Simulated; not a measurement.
# C2Cs2Pd, PBE: a self-consistent calculation at fixed positions

Program: an electronic-structure code (development build), plane waves with its own PAW datasets. The cell is a known structure type with other elements put in, then strained and with its atoms displaced. It was generated, and needn't be a real material.

## Input

Lengths are in Å, energies in eV and positions fractional. Keys for the starting density, mixing and convergence are left out.

```yaml
crystal:
  lattice:
    - [2.555162, 4.845023, -0.063226]
    - [-2.74596, 4.95518, -0.092519]
    - [0.028915, -0.088757, 5.298791]
  atoms:
    - { symbol: C, position: [0.034348, 0.958196, 0.360508] }
    - { symbol: C, position: [0.020232, 0.967316, 0.636622] }
    - { symbol: Cs, position: [0.318131, 0.346095, 0.281687] }
    - { symbol: Cs, position: [0.647216, 0.690196, 0.726073] }
    - { symbol: Pd, position: [0.005775, 0.976127, 0.976126] }
kpoints:
  mp_grid: { grid: [4, 4, 4], shift: [0.5, 0.0, 0.5] }
magnetization:
  spin_polarized: false
scf:
  occupations: { method: fermi_dirac }
  lower_state_search: "off"
hamiltonian:
  pseudopotentials: { kind: paw }
  xc: pbe
basis:
  ecutwfc: 420
```

## Result

- Free energy: -18814.6605 eV per cell, -3762.9321 eV per atom (its zero depends on the PAW datasets)
- Energy extrapolated to zero smearing: -18814.6604 eV per cell
- Valence electrons: 44
- k-points at the start of the run: 32
- Spin: not polarised

Electrons near each atom are the smooth valence density's integral over a sphere (radii in Å: C 1.06, Cs 1.40, Pd 1.40). The spheres may overlap, only waves up to 11 Å⁻¹ are summed, and the values aren't ionic charges.

| Atom | Electrons |
|---|---|
| C 1 | 3.85 |
| C 2 | 4.07 |
| Cs 3 | 6.71 |
| Cs 4 | 6.72 |
| Pd 5 | 17.77 |

Long-wave Fourier components of the smooth valence density, as its integral over the cell times exp(-iG·r), in electrons:

| h k l | d, Å | Re | Im |
|---|---|---|---|
| 0 0 1 | 5.296 | 8.83 | 2.33 |
| 1 1 0 | 4.895 | 15.9 | 2.18 |
| 0 1 0 | 4.739 | 16.1 | 4.37 |
| 1 0 0 | 4.583 | 15.8 | -2.24 |
| 1 1 -1 | 3.654 | 3.45 | -0.80 |
| 0 1 -1 | 3.576 | 17.3 | -1.47 |
| 1 1 1 | 3.538 | 16.5 | 2.94 |
| 0 1 1 | 3.489 | 2.96 | 3.84 |
| 1 0 -1 | 3.477 | 16.7 | -0.88 |
| 1 0 1 | 3.455 | 3.32 | 1.57 |
| 1 2 0 | 2.829 | 19.9 | 3.51 |
| 2 1 0 | 2.730 | 19.4 | 0.87 |
| 1 -1 0 | 2.649 | 18.0 | -2.50 |
| 0 0 2 | 2.648 | 5.16 | 3.37 |

This state isn't known to be the ground state.
